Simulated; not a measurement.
# F8Cs2As2, PBE: a self-consistent calculation at fixed positions

Program: an electronic-structure code (development build), plane waves with its own PAW datasets. The cell is strained, with displaced atoms. It was generated, and needn't be a real material.

## Input

Lengths are in Å, energies in eV and positions fractional. Keys for the starting density, mixing and convergence are left out.

```yaml
crystal:
  lattice:
    - [6.542595, -0.010845, 0.008153]
    - [-0.00801, 4.831178, -0.012205]
    - [-3.134549, -0.014523, 7.80827]
  atoms:
    - { symbol: F, position: [0.572468, 0.941994, 0.707734] }
    - { symbol: F, position: [0.460059, 0.464851, 0.286904] }
    - { symbol: Cs, position: [0.071323, 0.788676, 0.760941] }
    - { symbol: Cs, position: [0.911895, 0.289188, 0.2212] }
    - { symbol: F, position: [0.485081, 0.379488, 0.857788] }
    - { symbol: F, position: [0.507325, 0.836184, 0.119224] }
    - { symbol: As, position: [0.546214, 0.312404, 0.687971] }
    - { symbol: As, position: [0.450304, 0.779811, 0.294329] }
    - { symbol: F, position: [0.846322, 0.306435, 0.831099] }
    - { symbol: F, position: [0.156807, 0.825381, 0.17098] }
    - { symbol: F, position: [0.21912, 0.305867, 0.59527] }
    - { symbol: F, position: [0.751654, 0.791442, 0.407736] }
kpoints:
  mp_grid: { grid: [3, 4, 3], shift: [0.0, 0.5, 0.5] }
magnetization:
  spin_polarized: false
scf:
  occupations: { method: fermi_dirac }
  lower_state_search: "off"
hamiltonian:
  pseudopotentials: { kind: paw }
  xc: pbe
basis:
  ecutwfc: 420
```

## Result

- Free energy: -27525.3244 eV per cell, -2293.7770 eV per atom (its zero depends on the PAW datasets)
- Energy extrapolated to zero smearing: -27525.3244 eV per cell
- Valence electrons: 104
- k-points at the start of the run: 18
- Spin: not polarised

Electrons near each atom are the smooth valence density's integral over a sphere (radii in Å: F 0.96, Cs 1.40, As 1.40). The spheres may overlap, only waves up to 11 Å⁻¹ are summed, and the values aren't ionic charges.

| Atom | Electrons |
|---|---|
| F 1 | 6.73 |
| F 2 | 6.99 |
| Cs 3 | 6.70 |
| Cs 4 | 6.69 |
| F 5 | 6.83 |
| F 6 | 6.83 |
| As 7 | 15.43 |
| As 8 | 17.06 |
| F 9 | 6.73 |
| F 10 | 6.76 |
| F 11 | 6.70 |
| F 12 | 6.76 |

Long-wave Fourier components of the smooth valence density, as its integral over the cell times exp(-iG·r), in electrons:

| h k l | d, Å | Re | Im |
|---|---|---|---|
| 0 0 1 | 7.812 | -6.16 | 0.30 |
| 1 0 0 | 6.075 | -30.2 | 1.32 |
| 1 0 -1 | 5.994 | 13.3 | -2.00 |
| 0 1 0 | 4.831 | -3.73 | 2.66 |
| 0 1 -1 | 4.118 | -30.4 | 5.63 |
| 1 0 1 | 4.112 | -2.29 | 0.69 |
| 0 1 1 | 4.100 | 32.5 | -3.77 |
| 1 0 -2 | 4.038 | 28.2 | -0.48 |
| 0 0 2 | 3.906 | -39.5 | -3.39 |
| 1 -1 0 | 3.790 | -2.33 | 4.47 |
| 1 1 0 | 3.772 | 10.0 | -2.29 |
| 1 -1 -1 | 3.763 | -34.7 | -5.04 |
| 1 1 -1 | 3.760 | 37.7 | -5.22 |
| 2 0 -1 | 3.271 | -7.27 | 3.58 |

This state isn't known to be the ground state.
